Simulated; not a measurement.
# Y4Sb4Ag4, r2SCAN: a self-consistent calculation at fixed positions

Program: an electronic-structure code (development build), plane waves with its own PAW datasets. The cell is a known structure type with other elements put in, then strained and with its atoms displaced. It was generated, and needn't be a real material.

## Input

Lengths are in Å, energies in eV and positions fractional. Keys for the starting density, mixing and convergence are left out.

```yaml
crystal:
  lattice:
    - [7.512416, 0.000913, 0.018916]
    - [0.000544, 4.480532, -0.002002]
    - [0.020597, -0.003661, 8.196917]
  atoms:
    - { symbol: "Y", position: [0.011611, 0.260991, 0.696333] }
    - { symbol: "Y", position: [0.476957, 0.765169, 0.191977] }
    - { symbol: "Y", position: [0.530258, 0.242275, 0.799929] }
    - { symbol: "Y", position: [0.968263, 0.735632, 0.309903] }
    - { symbol: Sb, position: [0.269307, 0.22615, 0.382191] }
    - { symbol: Sb, position: [0.245716, 0.750216, 0.893849] }
    - { symbol: Sb, position: [0.752006, 0.258886, 0.097106] }
    - { symbol: Sb, position: [0.723806, 0.741344, 0.60156] }
    - { symbol: Ag, position: [0.154699, 0.247585, 0.074323] }
    - { symbol: Ag, position: [0.368201, 0.740142, 0.567019] }
    - { symbol: Ag, position: [0.660144, 0.257856, 0.454122] }
    - { symbol: Ag, position: [0.873728, 0.744816, 0.938842] }
kpoints:
  mp_grid: { grid: [3, 4, 3], shift: [0.0, 0.5, 0.5] }
magnetization:
  spin_polarized: false
scf:
  occupations: { method: methfessel_paxton, width: 0.0111 }
  lower_state_search: "off"
hamiltonian:
  pseudopotentials: { kind: paw }
  xc: r2scan
basis:
  ecutwfc: 500
```

## Result

- Free energy: -71858.5967 eV per cell, -5988.2164 eV per atom (its zero depends on the PAW datasets)
- Energy extrapolated to zero smearing: -71858.5966 eV per cell
- Valence electrons: 180
- k-points at the start of the run: 18
- Spin: not polarised

Electrons near each atom are the smooth valence density's integral over a sphere (radii in Å: Y 1.40, Sb 1.40, Ag 1.40). The spheres may overlap, only waves up to 11 Å⁻¹ are summed, and the values aren't ionic charges.

| Atom | Electrons |
|---|---|
| Y 1 | 8.83 |
| Y 2 | 8.88 |
| Y 3 | 8.91 |
| Y 4 | 8.84 |
| Sb 5 | 13.31 |
| Sb 6 | 13.31 |
| Sb 7 | 13.31 |
| Sb 8 | 13.43 |
| Ag 9 | 18.21 |
| Ag 10 | 18.22 |
| Ag 11 | 18.29 |
| Ag 12 | 18.21 |

Long-wave Fourier components of the smooth valence density, as its integral over the cell times exp(-iG·r), in electrons:

| h k l | d, Å | Re | Im |
|---|---|---|---|
| 0 0 1 | 8.197 | -0.35 | 0.72 |
| 1 0 0 | 7.512 | -2.33 | 1.46 |
| 1 0 1 | 5.552 | 26.8 | -6.09 |
| 1 0 -1 | 5.524 | 32.8 | -2.41 |
| 0 1 0 | 4.481 | -1.66 | 0.06 |
| 0 0 2 | 4.098 | 31.5 | -4.03 |
| 0 1 -1 | 3.933 | 24.3 | 1.82 |
| 0 1 1 | 3.930 | -22.7 | -1.61 |
| 1 1 0 | 3.849 | 0.05 | -3.86 |
| 1 -1 0 | 3.848 | -2.71 | -2.87 |
| 2 0 0 | 3.756 | -29.4 | 2.24 |
| 1 0 2 | 3.606 | 4.98 | 10.5 |
| 1 0 -2 | 3.590 | -7.08 | 0.80 |
| 1 -1 1 | 3.487 | 4.74 | -6.99 |

This state isn't known to be the ground state.
